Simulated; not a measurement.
# Bi2CO5, PBE: a self-consistent calculation at fixed positions

Program: an electronic-structure code (development build), plane waves with its own PAW datasets. The cell is strained, with displaced atoms. It was generated, and needn't be a real material.

## Input

Lengths are in Å, energies in eV and positions fractional. Keys for the starting density, mixing and convergence are left out.

```yaml
crystal:
  lattice:
    - [0.028102, 3.865494, -0.022486]
    - [3.84632, 0.028124, -0.02942]
    - [1.989258, 1.98662, -6.801366]
  atoms:
    - { symbol: Bi, position: [0.000338, 0.013522, 0.025069] }
    - { symbol: Bi, position: [0.725808, 0.71113, 0.609852] }
    - { symbol: C, position: [0.324843, 0.333121, 0.329844] }
    - { symbol: O, position: [0.575097, 0.100333, 0.787212] }
    - { symbol: O, position: [0.104452, 0.615452, 0.801632] }
    - { symbol: O, position: [0.559204, 0.258624, 0.399357] }
    - { symbol: O, position: [0.032212, 0.288506, 0.376166] }
    - { symbol: O, position: [0.392181, 0.416009, 0.131397] }
kpoints:
  mp_grid: { grid: [5, 5, 3], shift: [0.0, 0.5, 0.0] }
magnetization:
  spin_polarized: false
scf:
  occupations: { method: fermi_dirac }
  lower_state_search: "off"
hamiltonian:
  pseudopotentials: { kind: paw }
  xc: pbe
basis:
  ecutwfc: 420
```

## Result

- Free energy: -27872.6777 eV per cell, -3484.0847 eV per atom (its zero depends on the PAW datasets)
- Energy extrapolated to zero smearing: -27872.6754 eV per cell
- Valence electrons: 64
- k-points at the start of the run: 38
- Spin: not polarised

Electrons near each atom are the smooth valence density's integral over a sphere (radii in Å: Bi 1.40, C 1.06, O 0.95). The spheres may overlap, only waves up to 11 Å⁻¹ are summed, and the values aren't ionic charges.

| Atom | Electrons |
|---|---|
| Bi 1 | 12.46 |
| Bi 2 | 12.69 |
| C 3 | 7.41 |
| O 4 | 5.62 |
| O 5 | 5.60 |
| O 6 | 6.26 |
| O 7 | 6.42 |
| O 8 | 5.87 |

Long-wave Fourier components of the smooth valence density, as the integral over the cell of the density times exp(-iG·r), in electrons:

| h k l | d, Å | Re | Im |
|---|---|---|---|
| 0 0 1 | 6.774 | -0.50 | 2.64 |
| 1 0 1 | 3.728 | -0.33 | -9.36 |
| 0 1 1 | 3.714 | -6.89 | 2.17 |
| 1 0 0 | 3.705 | 2.70 | 4.10 |
| 0 1 0 | 3.685 | 0.30 | -5.90 |
| 0 0 2 | 3.387 | 1.87 | 0.23 |
| 1 0 2 | 2.953 | 13.6 | 5.69 |
| 0 1 2 | 2.950 | 21.5 | 1.32 |
| 1 0 -1 | 2.920 | 14.3 | -8.12 |
| 0 1 -1 | 2.906 | 21.3 | -2.53 |
| 1 1 1 | 2.746 | 10.8 | -2.57 |
| 1 -1 0 | 2.707 | 10.2 | -0.14 |
| 1 1 2 | 2.562 | 4.08 | -7.18 |
| 1 1 0 | 2.528 | -1.76 | 9.51 |

This state isn't known to be the ground state.
